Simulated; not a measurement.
# Mg2Ge2Li, PBE: a self-consistent calculation at fixed positions

Program: an electronic-structure code (development build), plane waves with its own PAW datasets. The cell is a known structure type with other elements put in, at an estimated volume. It was generated, and needn't be a real material.

## Input

Lengths are in Å, energies in eV and positions fractional. Keys for the starting density, mixing and convergence are left out.

```yaml
crystal:
  lattice:
    - [4.035192, 0.0, 0.0]
    - [-2.017596, 3.494579, 0.0]
    - [0.0, 0.0, 6.638514]
  atoms:
    - { symbol: Mg, position: [0.3333, 0.6667, 0.6308] }
    - { symbol: Mg, position: [0.6667, 0.3333, 0.3692] }
    - { symbol: Ge, position: [0.6667, 0.3333, 0.7471] }
    - { symbol: Ge, position: [0.3333, 0.6667, 0.2529] }
    - { symbol: Li, position: [0.0, 0.0, 0.0] }
kpoints:
  mp_grid: { grid: [5, 5, 3], shift: [0.0, 0.0, 0.5] }
magnetization:
  spin_polarized: false
scf:
  occupations: { method: fermi_dirac }
  lower_state_search: "off"
hamiltonian:
  pseudopotentials: { kind: paw }
  xc: pbe
basis:
  ecutwfc: 420
```

## Result

- Free energy: -12640.8298 eV per cell, -2528.1660 eV per atom (its zero depends on the PAW datasets)
- Energy extrapolated to zero smearing: -12640.7808 eV per cell
- Valence electrons: 51
- k-points at the start of the run: 24
- Spin: not polarised

Electrons near each atom are the smooth valence density's integral over a sphere (radii in Å: Mg 1.40, Ge 1.40, Li 1.40). The spheres may overlap, only waves up to 11 Å⁻¹ are summed, and the values aren't ionic charges.

| Atom | Electrons |
|---|---|
| Mg 1 | 9.35 |
| Mg 2 | 9.35 |
| Ge 3 | 13.01 |
| Ge 4 | 13.01 |
| Li 5 | 2.50 |

Long-wave Fourier components of the smooth valence density, as its integral over the cell times exp(-iG·r), in electrons:

| h k l | d, Å | Re | Im |
|---|---|---|---|
| 0 0 1 | 6.638 | -10.3 | 0.00 |
| 0 1 0 | 3.495 | -16.1 | 0.00 |
| 1 0 0 | 3.495 | -16.1 | 0.00 |
| 1 -1 0 | 3.495 | -16.1 | 0.00 |
| 0 0 2 | 3.319 | -19.6 | 0.00 |
| 0 1 1 | 3.092 | 14.9 | 0.00 |
| 0 1 -1 | 3.092 | -0.98 | 0.00 |
| 1 0 1 | 3.092 | -0.98 | 0.00 |
| 1 0 -1 | 3.092 | 14.9 | 0.00 |
| 1 -1 1 | 3.092 | 14.9 | 0.00 |
| 1 -1 -1 | 3.092 | -0.97 | 0.00 |
| 0 1 2 | 2.407 | 20.8 | 0.00 |
| 1 0 -2 | 2.407 | 20.8 | 0.00 |
| 1 -1 2 | 2.407 | 20.8 | 0.00 |

This state isn't known to be the ground state.
